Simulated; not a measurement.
# Li4Se2, revPBE: a self-consistent calculation at fixed positions

Program: an electronic-structure code (development build), plane waves with its own PAW datasets. The cell is a known structure type with other elements put in, at an estimated volume, with no exact symmetry. It was generated, and needn't be a real material.

## Input

Lengths are in Å, energies in eV and positions fractional. Keys for the starting density, mixing and convergence are left out.

```yaml
crystal:
  lattice:
    - [-5.89593966, 3.00177008, 2.91938145]
    - [2.95027289, 0.01464316, 2.90934441]
    - [2.91803307, 2.89501257, 0.04688399]
  atoms:
    - { symbol: Li, position: [0.131509, 0.332353, 0.437087] }
    - { symbol: Li, position: [0.639291, 0.956548, 0.870403] }
    - { symbol: Li, position: [0.374455, 0.089858, 0.156137] }
    - { symbol: Li, position: [0.85053, 0.572376, 0.698999] }
    - { symbol: Se, position: [0.013726, 0.031837, 0.97578] }
    - { symbol: Se, position: [0.495234, 0.427792, 0.559768] }
kpoints:
  mp_grid: { grid: [3, 5, 5], shift: [0.5, 0.5, 0.0] }
magnetization:
  spin_polarized: false
scf:
  occupations: { method: gaussian, width: 0.1178 }
  lower_state_search: "off"
hamiltonian:
  pseudopotentials: { kind: paw }
  xc: revpbe
basis:
  ecutwfc: 420
```

## Result

- Free energy: -11774.2569 eV per cell, -1962.3762 eV per atom (its zero depends on the PAW datasets)
- Energy extrapolated to zero smearing: -11774.2569 eV per cell
- Valence electrons: 44
- k-points at the start of the run: 38
- Spin: not polarised

Electrons near each atom are the smooth valence density's integral over a sphere (radii in Å: Li 1.40, Se 1.40). The spheres may overlap, only waves up to 11 Å⁻¹ are summed, and the values aren't ionic charges.

| Atom | Electrons |
|---|---|
| Li 1 | 3.11 |
| Li 2 | 3.13 |
| Li 3 | 2.99 |
| Li 4 | 2.91 |
| Se 5 | 15.22 |
| Se 6 | 15.26 |

Long-wave Fourier components of the smooth valence density, as its integral over the cell times exp(-iG·r), in electrons:

| h k l | d, Å | Re | Im |
|---|---|---|---|
| 1 0 0 | 6.822 | -0.23 | -1.40 |
| 1 -1 -1 | 3.539 | -0.90 | -0.04 |
| 0 1 0 | 3.490 | 1.80 | -9.14 |
| 0 0 1 | 3.477 | 0.70 | 7.22 |
| 2 0 0 | 3.411 | 22.5 | -1.39 |
| 0 1 1 | 3.390 | 24.6 | 0.15 |
| 1 -1 0 | 3.366 | 21.5 | -3.73 |
| 1 0 -1 | 3.317 | 23.2 | 2.10 |
| 2 -1 -1 | 2.941 | 14.5 | -2.94 |
| 1 0 1 | 2.917 | 13.8 | -1.15 |
| 1 1 0 | 2.899 | 13.1 | 1.33 |
| 1 1 1 | 2.700 | -0.37 | -1.77 |
| 2 -1 0 | 2.698 | 1.91 | 3.61 |
| 2 0 -1 | 2.654 | 0.00 | -5.87 |

This state isn't known to be the ground state.
